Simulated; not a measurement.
# SmCu, a composed functional: a self-consistent calculation at fixed positions

Program: an electronic-structure code (development build), plane waves with its own PAW datasets. The cell is a known structure type with other elements put in, at an estimated volume. It was generated, and needn't be a real material.

## Input

Lengths are in Å, energies in eV and positions fractional. Keys for the starting density, mixing and convergence are left out.

```yaml
crystal:
  lattice:
    - [0.0, 2.85556382, 2.85556382]
    - [2.85556382, 0.0, 2.85556382]
    - [2.85556382, 2.85556382, 0.0]
  atoms:
    - { symbol: Sm, position: [0.0, 0.0, 0.0] }
    - { symbol: Cu, position: [0.5, 0.5, 0.5] }
kpoints:
  mp_grid: { grid: [6, 6, 6], shift: [0.0, 0.0, 0.0] }
magnetization:
  spin_polarized: false
scf:
  occupations: { method: fermi_dirac }
  lower_state_search: "off"
hamiltonian:
  pseudopotentials: { kind: paw }
  xc: { exchange: { slater: 0.78, rpbe: 0.22 }, correlation: lyp }
basis:
  ecutwfc: 420
```

## Result

- Free energy: -14574.2741 eV per cell, -7287.1371 eV per atom (its zero depends on the PAW datasets)
- Energy extrapolated to zero smearing: -14573.8640 eV per cell
- Valence electrons: 35
- k-points at the start of the run: 16
- Spin: not polarised

Electrons near each atom are the smooth valence density's integral over a sphere (radii in Å: Sm 1.40, Cu 1.40). The spheres may overlap, only waves up to 11 Å⁻¹ are summed, and the values aren't ionic charges.

| Atom | Electrons |
|---|---|
| Sm 1 | 13.61 |
| Cu 2 | 18.53 |

Long-wave Fourier components of the smooth valence density, as its integral over the cell times exp(-iG·r), in electrons:

| h k l | d, Å | Re | Im |
|---|---|---|---|
| 0 0 1 | 3.297 | -5.73 | 0.00 |
| 0 1 0 | 3.297 | -5.73 | 0.00 |
| 1 0 0 | 3.297 | -5.73 | 0.00 |
| 1 1 1 | 3.297 | -5.73 | 0.00 |
| 0 1 1 | 2.856 | 22.4 | 0.00 |
| 1 0 1 | 2.856 | 22.4 | 0.00 |
| 1 1 0 | 2.856 | 22.4 | 0.00 |
| 0 1 -1 | 2.019 | 16.6 | 0.00 |
| 1 0 -1 | 2.019 | 16.6 | 0.00 |
| 1 1 2 | 2.019 | 16.6 | 0.00 |
| 1 2 1 | 2.019 | 16.6 | 0.00 |
| 1 -1 0 | 2.019 | 16.6 | 0.00 |
| 2 1 1 | 2.019 | 16.6 | 0.00 |
| 0 1 2 | 1.722 | -6.12 | 0.00 |

This state isn't known to be the ground state.
